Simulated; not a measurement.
# Au7Cd7, r2SCAN: a self-consistent calculation at fixed positions

Program: an electronic-structure code (development build), plane waves with its own PAW datasets. The cell is a slab in vacuum. It was generated, and needn't be a real material.

## Input

Lengths are in Å, energies in eV and positions fractional. Keys for the starting density, mixing and convergence are left out.

```yaml
crystal:
  lattice:
    - [3.291771, 0.0, 0.0]
    - [0.100013, -4.699931, 0.0]
    - [0.0, 0.0, 29.145988]
  atoms:
    - { symbol: Au, position: [0.973704, 0.756451, 0.043729] }
    - { symbol: Au, position: [0.991557, 0.257094, 0.126677] }
    - { symbol: Au, position: [0.046142, 0.754975, 0.207751] }
    - { symbol: Au, position: [0.084416, 0.223849, 0.285254] }
    - { symbol: Au, position: [0.12645, 0.732851, 0.366033] }
    - { symbol: Au, position: [0.149419, 0.236047, 0.446851] }
    - { symbol: Au, position: [0.111903, 0.725089, 0.531957] }
    - { symbol: Cd, position: [0.499525, 0.245847, 0.042022] }
    - { symbol: Cd, position: [0.513815, 0.743156, 0.121463] }
    - { symbol: Cd, position: [0.538691, 0.247922, 0.203774] }
    - { symbol: Cd, position: [0.590577, 0.761957, 0.28233] }
    - { symbol: Cd, position: [0.600729, 0.226005, 0.370374] }
    - { symbol: Cd, position: [0.615971, 0.731473, 0.450266] }
    - { symbol: Cd, position: [0.645971, 0.2437, 0.532039] }
kpoints:
  mp_grid: { grid: [6, 4, 1], shift: [0.5, 0.5, 0.0] }
magnetization:
  spin_polarized: false
scf:
  occupations: { method: gaussian, width: 0.0602 }
  lower_state_search: "off"
hamiltonian:
  pseudopotentials: { kind: paw }
  xc: r2scan
basis:
  ecutwfc: 500
```

## Result

- Free energy: -150022.9153 eV per cell, -10715.9225 eV per atom (its zero depends on the PAW datasets)
- Energy extrapolated to zero smearing: -150022.9133 eV per cell
- Valence electrons: 273
- k-points at the start of the run: 12
- Spin: not polarised

Electrons near each atom are the smooth valence density's integral over a sphere (radii in Å: Au 1.40, Cd 1.40). The spheres may overlap, only waves up to 11 Å⁻¹ are summed, and the values aren't ionic charges.

| Atom | Electrons |
|---|---|
| Au 1 | 17.82 |
| Au 2 | 17.92 |
| Au 3 | 17.93 |
| Au 4 | 17.89 |
| Au 5 | 17.87 |
| Au 6 | 17.92 |
| Au 7 | 17.80 |
| Cd 8 | 18.70 |
| Cd 9 | 18.81 |
| Cd 10 | 18.84 |
| Cd 11 | 18.88 |
| Cd 12 | 18.81 |
| Cd 13 | 18.78 |
| Cd 14 | 18.70 |

Long-wave Fourier components of the smooth valence density, as its integral over the cell times exp(-iG·r), in electrons:

| h k l | d, Å | Re | Im |
|---|---|---|---|
| 0 0 1 | 29.146 | -33.6 | -146 |
| 0 0 2 | 14.573 | 28.4 | -16.1 |
| 0 0 3 | 9.715 | -27.8 | -31.0 |
| 0 0 4 | 7.287 | 20.2 | -24.7 |
| 0 0 5 | 5.829 | -11.8 | -9.41 |
| 0 0 6 | 4.858 | -0.95 | -32.8 |
| 0 1 0 | 4.700 | 2.64 | -1.14 |
| 0 1 1 | 4.640 | 1.51 | -3.92 |
| 0 1 -1 | 4.640 | 0.63 | 4.94 |
| 0 1 2 | 4.473 | -5.16 | 1.53 |
| 0 1 -2 | 4.473 | -5.10 | -5.00 |
| 0 1 3 | 4.231 | 4.96 | 2.81 |
| 0 1 -3 | 4.231 | 6.40 | -2.02 |
| 0 0 7 | 4.164 | 0.66 | 5.76 |

This state isn't known to be the ground state.
